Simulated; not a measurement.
# Cl4Cr2, HSE06: a self-consistent calculation at fixed positions

Program: an electronic-structure code (development build), plane waves with its own PAW datasets. The cell is a known structure type with other elements put in, at an estimated volume. It was generated, and needn't be a real material.

## Input

Lengths are in Å, energies in eV and positions fractional. Keys for the starting density, mixing and convergence are left out.

```yaml
crystal:
  lattice:
    - [0.0, 5.39103872, 0.0]
    - [5.39103872, 0.0, 0.0]
    - [2.69551936, 2.69551936, -5.15833859]
  atoms:
    - { symbol: Cl, position: [0.375, 0.375, 0.75] }
    - { symbol: Cl, position: [0.625, 0.125, 0.25] }
    - { symbol: Cl, position: [0.875, 0.875, 0.75] }
    - { symbol: Cl, position: [0.125, 0.625, 0.25] }
    - { symbol: Cr, position: [0.0, 0.0, 0.0], spin: 3.0 }
    - { symbol: Cr, position: [0.75, 0.25, 0.5], spin: 3.0 }
kpoints:
  mp_grid: { grid: [4, 4, 4], shift: [0, 0, 0] }
magnetization:
  spin_polarized: true
scf:
  occupations: { method: fermi_dirac }
  lower_state_search: full
hamiltonian:
  pseudopotentials: { kind: paw }
  xc: hse06
basis:
  ecutwfc: 420
```

## Result

- Free energy: -11080.5329 eV per cell, -1846.7555 eV per atom (its zero depends on the PAW datasets)
- Valence electrons: 56
- Spin: collinear
- Total spin moment of the cell: about 0.0 μB

Electrons near each atom are the smooth valence density's integral over a sphere (radii in Å: Cl 1.28, Cr 1.40). The spheres may overlap, only waves up to 11 Å⁻¹ are summed, and the values aren't ionic charges. The spin moments are the program's own, from other spheres that don't overlap.

| Atom | Electrons | Spin moment, μB |
|---|---|---|
| Cl 1 | 6.33 | -0.02 |
| Cl 2 | 6.33 | 0.02 |
| Cl 3 | 6.34 | 0.00 |
| Cl 4 | 6.34 | 0.00 |
| Cr 5 | 13.23 | 3.26 |
| Cr 6 | 13.23 | -3.26 |

Long-wave Fourier components of the smooth valence density, as the integral over the cell of the density times exp(-iG·r), in electrons:

| h k l | d, Å | Re | Im |
|---|---|---|---|
| 0 1 0 | 4.778 | 11.5 | -11.5 |
| 0 1 1 | 4.778 | 11.4 | 11.5 |
| 1 0 0 | 4.778 | 11.5 | 11.4 |
| 1 0 1 | 4.778 | 11.5 | -11.5 |
| 1 1 1 | 3.812 | 0.00 | -0.10 |
| 1 1 0 | 3.066 | 19.0 | 14.6 |
| 1 1 2 | 3.066 | 19.0 | -14.6 |
| 1 -1 1 | 3.066 | 18.9 | 14.6 |
| 1 -1 -1 | 3.066 | 18.9 | -14.6 |
| 0 1 2 | 2.899 | 9.02 | -9.11 |
| 0 1 -1 | 2.899 | 9.11 | 8.94 |
| 1 0 2 | 2.899 | 8.94 | 9.11 |
| 1 0 -1 | 2.899 | 9.11 | -9.02 |
| 0 2 1 | 2.696 | 5.69 | 0.00 |

This state isn't known to be the ground state.
